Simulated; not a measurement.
# Cd6P4, a composed functional: a self-consistent calculation at fixed positions

Program: an electronic-structure code (development build), plane waves with its own PAW datasets. The cell matches entry 1010127 of the Crystallography Open Database, at 1.006 times its volume per atom.

## Input

Lengths are in Å, energies in eV and positions fractional. Keys for the starting density, mixing and convergence are left out.

```yaml
crystal:
  lattice:
    - [6.07218967, 0.0, 0.0]
    - [0.0, 6.07218967, 0.0]
    - [0.0, 0.0, 6.07218967]
  atoms:
    - { symbol: Cd, position: [0.0, 0.5, 0.5] }
    - { symbol: Cd, position: [0.0, 0.5, 0.0] }
    - { symbol: Cd, position: [0.5, 0.0, 0.5] }
    - { symbol: Cd, position: [0.0, 0.0, 0.5] }
    - { symbol: Cd, position: [0.5, 0.0, 0.0] }
    - { symbol: Cd, position: [0.5, 0.5, 0.0] }
    - { symbol: P, position: [0.25, 0.25, 0.25] }
    - { symbol: P, position: [0.25, 0.75, 0.75] }
    - { symbol: P, position: [0.75, 0.75, 0.25] }
    - { symbol: P, position: [0.75, 0.25, 0.75] }
kpoints:
  mp_grid: { grid: [3, 3, 3], shift: [0.5, 0.5, 0.5] }
magnetization:
  spin_polarized: false
scf:
  occupations: { method: fermi_dirac }
  lower_state_search: "off"
hamiltonian:
  pseudopotentials: { kind: paw }
  xc:
    exchange: { pbe: { weight: 1.0, kappa: 0.494, mu: 0.2053 } }
    correlation: pbesol
basis:
  ecutwfc: 420
```

## Result

- Free energy: -52471.1958 eV per cell, -5247.1196 eV per atom (its zero depends on the PAW datasets)
- Energy extrapolated to zero smearing: -52471.1613 eV per cell
- Valence electrons: 140
- k-points at the start of the run: 4
- Spin: not polarised

Electrons near each atom are the smooth valence density's integral over a sphere (radii in Å: Cd 1.40, P 1.39). The spheres may overlap, only waves up to 11 Å⁻¹ are summed, and the values aren't ionic charges.

| Atom | Electrons |
|---|---|
| Cd 1 | 18.83 |
| Cd 2 | 18.83 |
| Cd 3 | 18.83 |
| Cd 4 | 18.83 |
| Cd 5 | 18.83 |
| Cd 6 | 18.83 |
| P 7 | 4.54 |
| P 8 | 4.54 |
| P 9 | 4.54 |
| P 10 | 4.54 |

Long-wave Fourier components of the smooth valence density, as its integral over the cell times exp(-iG·r), in electrons:

| h k l | d, Å | Re | Im |
|---|---|---|---|
| 0 1 1 | 4.294 | -32.1 | 0.00 |
| 0 1 -1 | 4.294 | -32.1 | 0.00 |
| 1 0 1 | 4.294 | -32.1 | 0.00 |
| 1 0 -1 | 4.294 | -32.1 | 0.00 |
| 1 1 0 | 4.294 | -32.1 | 0.00 |
| 1 -1 0 | 4.294 | -32.1 | 0.00 |
| 1 1 1 | 3.506 | 0.00 | 9.68 |
| 1 1 -1 | 3.506 | 0.00 | -9.68 |
| 1 -1 1 | 3.506 | 0.00 | -9.68 |
| 1 -1 -1 | 3.506 | 0.00 | 9.68 |
| 0 0 2 | 3.036 | 74.0 | 0.00 |
| 0 2 0 | 3.036 | 74.0 | 0.00 |
| 2 0 0 | 3.036 | 74.0 | 0.00 |
| 1 1 2 | 2.479 | -23.2 | 0.00 |

This state isn't known to be the ground state.
